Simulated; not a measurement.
# Cr2Pb4O10, r2SCAN: a self-consistent calculation at fixed positions

Program: an electronic-structure code (development build), plane waves with its own PAW datasets. The cell matches entry 1530438 of the Crystallography Open Database, at 0.976 times its volume per atom.

## Input

Lengths are in Å, energies in eV and positions fractional. Keys for the starting density, mixing and convergence are left out.

```yaml
crystal:
  lattice:
    - [6.95149853, 2.81818848, 0.0]
    - [6.95149853, -2.81818848, 0.0]
    - [3.01975119, 0.0, -6.40857945]
  atoms:
    - { symbol: Cr, position: [0.1715, 0.1715, 0.347] }
    - { symbol: Cr, position: [0.8285, 0.8285, 0.653] }
    - { symbol: Pb, position: [0.5235, 0.5235, 0.734] }
    - { symbol: Pb, position: [0.4765, 0.4765, 0.266] }
    - { symbol: O, position: [0.4026, 0.9278, 0.2191] }
    - { symbol: O, position: [0.0722, 0.5974, 0.7809] }
    - { symbol: O, position: [0.5974, 0.0722, 0.7809] }
    - { symbol: O, position: [0.9278, 0.4026, 0.2191] }
    - { symbol: O, position: [0.2838, 0.2838, 0.3703] }
    - { symbol: O, position: [0.7162, 0.7162, 0.6297] }
    - { symbol: O, position: [0.25, 0.75, 0.0] }
    - { symbol: O, position: [0.75, 0.25, 0.0] }
    - { symbol: Pb, position: [0.1435, 0.1435, 0.8925] }
    - { symbol: Pb, position: [0.8565, 0.8565, 0.1075] }
    - { symbol: O, position: [0.0718, 0.0718, 0.5793] }
    - { symbol: O, position: [0.9282, 0.9282, 0.4207] }
kpoints:
  mp_grid: { grid: [4, 4, 3], shift: [0.0, 0.0, 0.5] }
magnetization:
  spin_polarized: false
scf:
  occupations: { method: fermi_dirac, width: 0.0103 }
  lower_state_search: "off"
hamiltonian:
  pseudopotentials: { kind: paw }
  xc: r2scan
basis:
  ecutwfc: 500
```

## Result

- Free energy: -60134.7911 eV per cell, -3758.4244 eV per atom (its zero depends on the PAW datasets)
- Energy extrapolated to zero smearing: -60134.7911 eV per cell
- Valence electrons: 144
- k-points at the start of the run: 17
- Spin: not polarised

Electrons near each atom are the smooth valence density's integral over a sphere (radii in Å: Cr 1.40, Pb 1.40, O 0.95). The spheres may overlap, only waves up to 11 Å⁻¹ are summed, and the values aren't ionic charges.

| Atom | Electrons |
|---|---|
| Cr 1 | 16.98 |
| Cr 2 | 16.98 |
| Pb 3 | 11.88 |
| Pb 4 | 11.88 |
| O 5 | 5.71 |
| O 6 | 5.71 |
| O 7 | 5.71 |
| O 8 | 5.71 |
| O 9 | 5.73 |
| O 10 | 5.73 |
| O 11 | 5.71 |
| O 12 | 5.71 |
| Pb 13 | 11.83 |
| Pb 14 | 11.83 |
| O 15 | 5.70 |
| O 16 | 5.70 |

Long-wave Fourier components of the smooth valence density, as its integral over the cell times exp(-iG·r), in electrons:

| h k l | d, Å | Re | Im |
|---|---|---|---|
| 0 0 1 | 6.409 | -0.32 | 0.00 |
| 1 1 0 | 6.288 | 0.44 | 0.00 |
| 1 1 1 | 5.925 | 3.53 | 0.00 |
| 0 1 0 | 5.144 | 11.5 | 0.00 |
| 1 0 0 | 5.144 | 11.5 | 0.00 |
| 0 1 1 | 4.404 | -16.8 | 0.00 |
| 1 0 1 | 4.404 | -16.8 | 0.00 |
| 1 1 -1 | 3.758 | 19.0 | 0.00 |
| 0 1 -1 | 3.708 | 13.6 | 0.00 |
| 1 0 -1 | 3.708 | 13.6 | 0.00 |
| 1 1 2 | 3.527 | 23.6 | 0.00 |
| 1 2 1 | 3.514 | 3.65 | 0.00 |
| 2 1 1 | 3.514 | 3.65 | 0.00 |
| 2 2 1 | 3.467 | 31.6 | 0.00 |

This state isn't known to be the ground state.
